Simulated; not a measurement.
# Li3PbBi2, a composed functional: a self-consistent calculation at fixed positions

Program: an electronic-structure code (development build), plane waves with its own PAW datasets. The cell is a known structure type with other elements put in, then strained and with its atoms displaced. It was generated, and needn't be a real material.

## Input

Lengths are in Å, energies in eV and positions fractional. Keys for the starting density, mixing and convergence are left out.

```yaml
crystal:
  lattice:
    - [2.285451, 4.038095, 0.225896]
    - [-2.256641, 4.021461, 0.176423]
    - [0.078503, 0.368579, 7.177402]
  atoms:
    - { symbol: Li, position: [0.337237, 0.322301, 0.651304] }
    - { symbol: Li, position: [0.664639, 0.67044, 0.349364] }
    - { symbol: Li, position: [0.98938, 0.009794, 0.49809] }
    - { symbol: Pb, position: [0.978651, 0.023756, 0.004105] }
    - { symbol: Bi, position: [0.320988, 0.331401, 0.256294] }
    - { symbol: Bi, position: [0.677748, 0.659316, 0.757664] }
kpoints:
  mp_grid: { grid: [5, 5, 3], shift: [0.5, 0.5, 0.5] }
magnetization:
  spin_polarized: false
scf:
  occupations: { method: fermi_dirac }
  lower_state_search: "off"
hamiltonian:
  pseudopotentials: { kind: paw }
  xc: { exchange: r2scan, correlation: pbesol }
basis:
  ecutwfc: 500
```

## Result

- Free energy: -37405.4811 eV per cell, -6234.2469 eV per atom (its zero depends on the PAW datasets)
- Energy extrapolated to zero smearing: -37405.4474 eV per cell
- Valence electrons: 53
- k-points at the start of the run: 38
- Spin: not polarised

Electrons near each atom are the smooth valence density's integral over a sphere (radii in Å: Li 1.40, Pb 1.40, Bi 1.40). The spheres may overlap, only waves up to 11 Å⁻¹ are summed, and the values aren't ionic charges.

| Atom | Electrons |
|---|---|
| Li 1 | 2.80 |
| Li 2 | 2.81 |
| Li 3 | 2.53 |
| Pb 4 | 11.97 |
| Bi 5 | 13.03 |
| Bi 6 | 13.02 |

Long-wave Fourier components of the smooth valence density, as its integral over the cell times exp(-iG·r), in electrons:

| h k l | d, Å | Re | Im |
|---|---|---|---|
| 0 0 1 | 7.149 | 6.64 | -0.35 |
| 1 1 0 | 4.014 | -1.90 | -0.54 |
| 1 0 0 | 3.962 | 0.40 | 1.36 |
| 0 1 0 | 3.943 | -1.00 | -1.87 |
| 1 1 1 | 3.661 | 21.4 | -0.59 |
| 0 0 2 | 3.574 | -9.32 | 1.26 |
| 1 0 1 | 3.571 | -6.19 | 1.43 |
| 0 1 1 | 3.499 | -5.39 | -1.08 |
| 0 1 -1 | 3.408 | 20.1 | 0.21 |
| 1 0 -1 | 3.369 | 20.9 | 1.99 |
| 1 1 -1 | 3.358 | -4.54 | -0.97 |
| 1 1 2 | 2.814 | 20.3 | -0.82 |
| 1 0 2 | 2.749 | 12.3 | 0.22 |
| 0 1 2 | 2.690 | 12.8 | -1.84 |

This state isn't known to be the ground state.
